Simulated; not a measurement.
# Sb2F6, r2SCAN: a self-consistent calculation at fixed positions

Program: an electronic-structure code (development build), plane waves with its own PAW datasets. The cell is strained, with displaced atoms. It was generated, and needn't be a real material.

## Input

Lengths are in Å, energies in eV and positions fractional. Keys for the starting density, mixing and convergence are left out.

```yaml
crystal:
  lattice:
    - [2.50779, 3.600832, 0.036552]
    - [2.584844, -3.651961, 0.048978]
    - [-0.125444, 0.012092, -7.433829]
  atoms:
    - { symbol: Sb, position: [0.207751, 0.772551, 0.754169] }
    - { symbol: Sb, position: [0.824417, 0.247745, 0.259801] }
    - { symbol: F, position: [0.598176, 0.711413, 0.741956] }
    - { symbol: F, position: [0.683836, 0.620774, 0.261638] }
    - { symbol: F, position: [0.060742, 0.440772, 0.933067] }
    - { symbol: F, position: [0.986486, 0.418668, 0.556758] }
    - { symbol: F, position: [0.441267, 0.018686, 0.074337] }
    - { symbol: F, position: [0.470381, 0.068118, 0.432704] }
kpoints:
  mp_grid: { grid: [4, 4, 3], shift: [0.5, 0.0, 0.5] }
magnetization:
  spin_polarized: false
scf:
  occupations: { method: fermi_dirac }
  lower_state_search: "off"
hamiltonian:
  pseudopotentials: { kind: paw }
  xc: r2scan
basis:
  ecutwfc: 500
```

## Result

- Free energy: -17858.6091 eV per cell, -2232.3261 eV per atom (its zero depends on the PAW datasets)
- Energy extrapolated to zero smearing: -17858.6091 eV per cell
- Valence electrons: 72
- k-points at the start of the run: 24
- Spin: not polarised

Electrons near each atom are the smooth valence density's integral over a sphere (radii in Å: Sb 1.40, F 0.96). The spheres may overlap, only waves up to 11 Å⁻¹ are summed, and the values aren't ionic charges.

| Atom | Electrons |
|---|---|
| Sb 1 | 13.28 |
| Sb 2 | 13.00 |
| F 3 | 6.81 |
| F 4 | 6.74 |
| F 5 | 6.74 |
| F 6 | 6.73 |
| F 7 | 6.70 |
| F 8 | 6.74 |

Long-wave Fourier components of the smooth valence density, as the integral over the cell of the density times exp(-iG·r), in electrons:

| h k l | d, Å | Re | Im |
|---|---|---|---|
| 0 0 1 | 7.431 | -1.59 | -0.74 |
| 0 1 0 | 4.207 | -3.59 | 1.49 |
| 1 0 0 | 4.126 | 0.10 | 3.19 |
| 0 0 2 | 3.715 | -15.8 | 2.18 |
| 0 1 -1 | 3.708 | 21.6 | 7.44 |
| 1 0 -1 | 3.647 | -19.6 | -9.72 |
| 1 -1 0 | 3.626 | -27.6 | 2.52 |
| 0 1 1 | 3.616 | -20.2 | -2.08 |
| 1 0 1 | 3.569 | 19.5 | 0.14 |
| 1 -1 1 | 3.262 | -2.27 | 1.03 |
| 1 -1 -1 | 3.255 | 3.24 | 2.19 |
| 0 1 -2 | 2.826 | 1.67 | -12.1 |
| 1 0 -2 | 2.797 | 1.06 | -10.8 |
| 0 1 2 | 2.745 | 4.52 | -15.2 |

This state isn't known to be the ground state.
